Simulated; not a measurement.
# B, PBE: a self-consistent calculation at fixed positions

Program: an electronic-structure code (development build), plane waves with its own PAW datasets. The system is an isolated atom, molecule or cluster in a periodic box.

## Input

Lengths are in Å, energies in eV and positions fractional. Keys for the starting density, mixing and convergence are left out.

```yaml
crystal:
  lattice:
    - [9.418666, 0.0, 0.0]
    - [0.0, 5.440293, 0.0]
    - [0.0, 0.0, 7.320282]
  atoms:
    - { symbol: B, position: [0.742323, 0.113944, 0.690789] }
kpoints:
  mp_grid: { grid: [1, 1, 1], shift: [0.0, 0.0, 0.0] }
magnetization:
  spin_polarized: false
scf:
  occupations: { method: fermi_dirac }
  lower_state_search: "off"
hamiltonian:
  pseudopotentials: { kind: paw }
  xc: pbe
basis:
  ecutwfc: 420
```

## Result

- Free energy: -149.5032 eV per cell, -149.5032 eV per atom (its zero depends on the PAW datasets)
- Energy extrapolated to zero smearing: -149.3763 eV per cell
- Valence electrons: 3
- k-points at the start of the run: 1
- Spin: not polarised

Electrons near each atom are the smooth valence density's integral over a sphere (radii in Å: B 1.15). The spheres may overlap, only waves up to 11 Å⁻¹ are summed, and the values aren't ionic charges.

| Atom | Electrons |
|---|---|
| B 1 | 1.87 |

Long-wave Fourier components of the smooth valence density, as its integral over the cell times exp(-iG·r), in electrons:

| h k l | d, Å | Re | Im |
|---|---|---|---|
| 1 0 0 | 9.419 | -0.13 | 2.66 |
| 0 0 1 | 7.320 | -0.91 | 2.32 |
| 1 0 1 | 5.780 | -2.04 | -0.91 |
| 1 0 -1 | 5.780 | 2.12 | -0.71 |
| 0 1 0 | 5.440 | 1.69 | -1.47 |
| 1 1 0 | 4.711 | 1.25 | 1.59 |
| 1 -1 0 | 4.711 | -1.40 | 1.46 |
| 2 0 0 | 4.709 | -1.91 | -0.18 |
| 0 1 1 | 4.367 | 0.64 | 1.79 |
| 0 1 -1 | 4.367 | -1.68 | -0.88 |
| 1 1 1 | 3.962 | -1.64 | 0.50 |
| 1 1 -1 | 3.962 | 0.87 | -1.48 |
| 1 -1 1 | 3.962 | -0.72 | -1.55 |
| 1 -1 -1 | 3.962 | 1.58 | 0.66 |

This state isn't known to be the ground state.
